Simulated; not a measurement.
# SiLu3Mn2, RPBE: a self-consistent calculation at fixed positions

Program: an electronic-structure code (development build), plane waves with its own PAW datasets. The system is an isolated atom, molecule or cluster in a periodic box.

## Input

Lengths are in Å, energies in eV and positions fractional. Keys for the starting density, mixing and convergence are left out.

```yaml
crystal:
  lattice:
    - [13.486246, 0.0, 0.0]
    - [0.0, 13.486246, 0.0]
    - [0.0, 0.0, 13.486246]
  atoms:
    - { symbol: Si, position: [0.5, 0.5, 0.5] }
    - { symbol: Lu, position: [0.648048237, 0.35621421, 0.468791795] }
    - { symbol: Lu, position: [0.623416432, 0.5, 0.671744697] }
    - { symbol: Lu, position: [0.648048237, 0.64378579, 0.468791795] }
    - { symbol: Mn, position: [0.45643893, 0.35621421, 0.602813539] }
    - { symbol: Mn, position: [0.567519659, 0.5, 0.318326712] }
kpoints:
  mp_grid: { grid: [1, 1, 1], shift: [0.0, 0.0, 0.0] }
magnetization:
  spin_polarized: false
scf:
  occupations: { method: fermi_dirac }
  lower_state_search: "off"
hamiltonian:
  pseudopotentials: { kind: paw }
  xc: rpbe
basis:
  ecutwfc: 420
```

## Result

- Free energy: -52665.8530 eV per cell, -8777.6422 eV per atom (its zero depends on the PAW datasets)
- Energy extrapolated to zero smearing: -52665.4872 eV per cell
- Valence electrons: 109
- k-points at the start of the run: 1
- Spin: not polarised

Electrons near each atom are the smooth valence density's integral over a sphere (radii in Å: Si 1.40, Lu 1.40, Mn 1.40). The spheres may overlap, only waves up to 11 Å⁻¹ are summed, and the values aren't ionic charges.

| Atom | Electrons |
|---|---|
| Si 1 | 3.23 |
| Lu 2 | 22.73 |
| Lu 3 | 22.72 |
| Lu 4 | 22.71 |
| Mn 5 | 14.02 |
| Mn 6 | 13.99 |

Long-wave Fourier components of the smooth valence density, as its integral over the cell times exp(-iG·r), in electrons:

| h k l | d, Å | Re | Im |
|---|---|---|---|
| 0 0 1 | 13.486 | -81.0 | 7.43 |
| 0 1 0 | 13.486 | -82.2 | -11.5 |
| 1 0 0 | 13.486 | -77.9 | 58.0 |
| 0 1 1 | 9.536 | 63.9 | 1.61 |
| 0 1 -1 | 9.536 | 50.2 | 16.4 |
| 1 0 1 | 9.536 | 56.6 | -50.3 |
| 1 0 -1 | 9.536 | 55.7 | -38.7 |
| 1 1 0 | 9.536 | 56.9 | -32.8 |
| 1 -1 0 | 9.536 | 62.9 | -54.7 |
| 1 1 1 | 7.786 | -41.4 | 25.3 |
| 1 1 -1 | 7.786 | -34.6 | 19.4 |
| 1 -1 1 | 7.786 | -33.2 | 45.8 |
| 1 -1 -1 | 7.786 | -52.1 | 33.1 |
| 0 0 2 | 6.743 | 27.4 | -4.52 |

This state isn't known to be the ground state.
